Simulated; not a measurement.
# GeBaCO2, PBE: a self-consistent calculation at fixed positions

Program: an electronic-structure code (development build), plane waves with its own PAW datasets. The cell is a crystal's, with a point defect. It was generated, and needn't be a real material.

## Input

Lengths are in Å, energies in eV and positions fractional. Keys for the starting density, mixing and convergence are left out.

```yaml
crystal:
  lattice:
    - [3.805859, 0.036137, 0.022556]
    - [0.036137, 3.835102, -0.076191]
    - [0.022556, -0.076191, 4.043729]
  atoms:
    - { symbol: Ge, position: [0.052879, 0.04577, 0.991276] }
    - { symbol: Ba, position: [0.515681, 0.479394, 0.496066] }
    - { symbol: C, position: [0.521418, 0.988614, 0.98706] }
    - { symbol: O, position: [0.958247, 0.52246, 0.99589] }
    - { symbol: O, position: [0.022799, 0.034855, 0.49694] }
kpoints:
  mp_grid: { grid: [5, 5, 5], shift: [0.0, 0.0, 0.5] }
magnetization:
  spin_polarized: false
scf:
  occupations: { method: fermi_dirac }
  lower_state_search: "off"
hamiltonian:
  pseudopotentials: { kind: paw }
  xc: pbe
basis:
  ecutwfc: 420
```

## Result

- Free energy: -11627.4079 eV per cell, -2325.4816 eV per atom (its zero depends on the PAW datasets)
- Energy extrapolated to zero smearing: -11627.3674 eV per cell
- Valence electrons: 40
- k-points at the start of the run: 63
- Spin: not polarised

Electrons near each atom are the smooth valence density's integral over a sphere (radii in Å: Ge 1.40, Ba 1.40, C 1.06, O 0.95). The spheres may overlap, only waves up to 11 Å⁻¹ are summed, and the values aren't ionic charges.

| Atom | Electrons |
|---|---|
| Ge 1 | 14.21 |
| Ba 2 | 7.59 |
| C 3 | 3.80 |
| O 4 | 5.72 |
| O 5 | 5.72 |

Long-wave Fourier components of the smooth valence density, as its integral over the cell times exp(-iG·r), in electrons:

| h k l | d, Å | Re | Im |
|---|---|---|---|
| 0 0 1 | 4.041 | 8.54 | 0.74 |
| 0 1 0 | 3.833 | 8.16 | -3.88 |
| 1 0 0 | 3.805 | 12.1 | -2.02 |
| 0 1 -1 | 2.836 | 5.56 | -1.09 |
| 1 0 1 | 2.787 | 9.41 | -0.88 |
| 1 0 -1 | 2.754 | 9.08 | -1.66 |
| 0 1 1 | 2.728 | 5.44 | -0.04 |
| 1 1 0 | 2.727 | 7.81 | -7.04 |
| 1 -1 0 | 2.675 | 9.81 | -1.92 |
| 1 1 -1 | 2.280 | -3.87 | -3.85 |
| 1 -1 1 | 2.268 | -1.98 | -1.24 |
| 1 1 1 | 2.241 | -3.14 | -3.74 |
| 1 -1 -1 | 2.195 | -1.64 | -1.48 |
| 0 0 2 | 2.021 | 15.7 | 1.34 |

This state isn't known to be the ground state.
